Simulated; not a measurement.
# F6CdOs, PBE with spin-orbit coupling: a self-consistent calculation at fixed positions

Program: an electronic-structure code (development build), plane waves with its own PAW datasets. The cell is a known structure type with other elements put in, then strained and with its atoms displaced. It was generated, and needn't be a real material.

## Input

Lengths are in Å, energies in eV and positions fractional. Keys for the starting density, mixing and convergence are left out.

```yaml
crystal:
  lattice:
    - [5.058804, 0.0189, 0.010412]
    - [-2.513034, 4.463634, -0.015081]
    - [-2.514115, 1.470811, 4.879883]
  atoms:
    - { symbol: F, position: [0.260854, 0.081166, 0.748348] }
    - { symbol: F, position: [0.914989, 0.426128, 0.735437] }
    - { symbol: F, position: [0.58186, 0.728513, 0.75734] }
    - { symbol: F, position: [0.746515, 0.91837, 0.242492] }
    - { symbol: F, position: [0.095807, 0.604313, 0.246183] }
    - { symbol: F, position: [0.40975, 0.244939, 0.241693] }
    - { symbol: Cd, position: [0.504618, 0.499826, 0.494763] }
    - { symbol: Os, position: [0.000331, 0.011553, 0.986232], spin: 2, spin_axis: [-0.44239, 0.25881, 0.85867] }
kpoints:
  mp_grid: { grid: [4, 4, 4], shift: [0.5, 0.0, 0.5] }
magnetization:
  noncollinear: true
  spin_orbit: true
scf:
  occupations: { method: fermi_dirac }
hamiltonian:
  pseudopotentials: { kind: paw_fr }
  xc: pbe
basis:
  ecutwfc: 420
```

## Result

- Free energy: -24517.6893 eV per cell, -3064.7112 eV per atom (its zero depends on the PAW datasets)
- Energy extrapolated to zero smearing: -24517.6528 eV per cell
- Valence electrons: 78
- k-points at the start of the run: 64
- Spin: spinor wavefunctions
- Total spin moment of the cell: about (0.1, -0.3, 1.7) μB

Electrons near each atom are the smooth valence density's integral over a sphere (radii in Å: F 0.96, Cd 1.40, Os 1.40). The spheres may overlap, only waves up to 11 Å⁻¹ are summed, and the values aren't ionic charges. The spin moments are the program's own, under a smooth weight round each atom that overlaps its neighbours', so an atom can show some of a neighbour's spin and they needn't add up to the total.

| Atom | Electrons | Spin moment (x, y, z), μB |
|---|---|---|
| F 1 | 6.67 | 0.01, -0.02, 0.10 |
| F 2 | 6.69 | 0.00, -0.01, 0.10 |
| F 3 | 6.67 | 0.00, -0.02, 0.09 |
| F 4 | 6.67 | 0.01, -0.02, 0.10 |
| F 5 | 6.68 | 0.00, -0.01, 0.09 |
| F 6 | 6.68 | 0.01, -0.02, 0.11 |
| Cd 7 | 19.05 | 0.00, 0.00, 0.01 |
| Os 8 | 14.34 | 0.07, -0.20, 1.07 |

Long-wave Fourier components of the smooth valence density, as its integral over the cell times exp(-iG·r), in electrons:

| h k l | d, Å | Re | Im |
|---|---|---|---|
| 0 0 1 | 4.888 | -4.04 | 0.48 |
| 0 1 0 | 4.284 | -4.87 | 0.15 |
| 1 0 0 | 4.231 | -5.28 | -0.18 |
| 1 -1 -1 | 4.199 | -4.58 | 0.76 |
| 0 1 1 | 3.811 | 26.7 | -0.46 |
| 1 0 -1 | 3.781 | 25.5 | -1.66 |
| 1 -1 0 | 3.776 | 25.8 | -0.97 |
| 0 1 -1 | 2.842 | 21.4 | 0.05 |
| 1 0 1 | 2.823 | 19.9 | 0.50 |
| 1 -1 -2 | 2.806 | 21.5 | -1.92 |
| 1 1 0 | 2.577 | 5.51 | -0.77 |
| 1 -2 -1 | 2.561 | 3.19 | 0.18 |
| 2 -1 -1 | 2.529 | 5.44 | -0.60 |
| 0 1 2 | 2.448 | -5.36 | -0.43 |

This state isn't known to be the ground state.
